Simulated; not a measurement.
# P6Zr, PBE0: a self-consistent calculation at fixed positions

Program: an electronic-structure code (development build), plane waves with its own PAW datasets. The system is an isolated atom, molecule or cluster in a periodic box.

## Input

Lengths are in Å, energies in eV and positions fractional. Keys for the starting density, mixing and convergence are left out.

```yaml
crystal:
  lattice:
    - [14.899625, 0.0, 0.0]
    - [0.0, 15.608218, 0.0]
    - [0.0, 0.0, 14.884223]
  atoms:
    - { symbol: P, position: [0.591221339, 0.450217231, 0.631893374] }
    - { symbol: P, position: [0.433114122, 0.351031829, 0.479071491] }
    - { symbol: P, position: [0.36772611, 0.53840086, 0.602684991] }
    - { symbol: P, position: [0.63227389, 0.463869529, 0.39965979] }
    - { symbol: P, position: [0.564930414, 0.648968171, 0.51975553] }
    - { symbol: P, position: [0.413005541, 0.551082211, 0.368106626] }
    - { symbol: Zr, position: [0.506758455, 0.495520855, 0.49588607] }
kpoints:
  mp_grid: { grid: [1, 1, 1], shift: [0, 0, 0] }
magnetization:
  spin_polarized: false
scf:
  occupations: { method: fermi_dirac }
hamiltonian:
  pseudopotentials: { kind: paw }
  xc: pbe0
basis:
  ecutwfc: 420
```

## Result

- Free energy: -8707.5901 eV per cell, -1243.9414 eV per atom (its zero depends on the PAW datasets)
- Valence electrons: 42
- k-points at the start of the run: 1
- Spin: not polarised

Electrons near each atom are the smooth valence density's integral over a sphere (radii in Å: P 1.39, Zr 1.40). The spheres may overlap, only waves up to 11 Å⁻¹ are summed, and the values aren't ionic charges.

| Atom | Electrons |
|---|---|
| P 1 | 3.91 |
| P 2 | 3.89 |
| P 3 | 3.80 |
| P 4 | 3.99 |
| P 5 | 3.85 |
| P 6 | 3.89 |
| Zr 7 | 10.37 |

Long-wave Fourier components of the smooth valence density, as its integral over the cell times exp(-iG·r), in electrons:

| h k l | d, Å | Re | Im |
|---|---|---|---|
| 0 1 0 | 15.608 | -35.8 | -0.25 |
| 1 0 0 | 14.900 | -34.8 | 0.56 |
| 0 0 1 | 14.884 | -35.2 | -0.30 |
| 1 1 0 | 10.777 | 29.7 | -0.36 |
| 1 -1 0 | 10.777 | 29.5 | -0.81 |
| 0 1 1 | 10.772 | 29.6 | 0.54 |
| 0 1 -1 | 10.772 | 29.9 | -0.01 |
| 1 0 1 | 10.530 | 29.6 | -0.20 |
| 1 0 -1 | 10.530 | 29.7 | -0.86 |
| 1 1 1 | 8.729 | -24.6 | 0.04 |
| 1 1 -1 | 8.729 | -24.1 | 0.56 |
| 1 -1 1 | 8.729 | -25.8 | 0.43 |
| 1 -1 -1 | 8.729 | -25.5 | 1.15 |
| 0 2 0 | 7.804 | 22.6 | 0.46 |

This state isn't known to be the ground state.
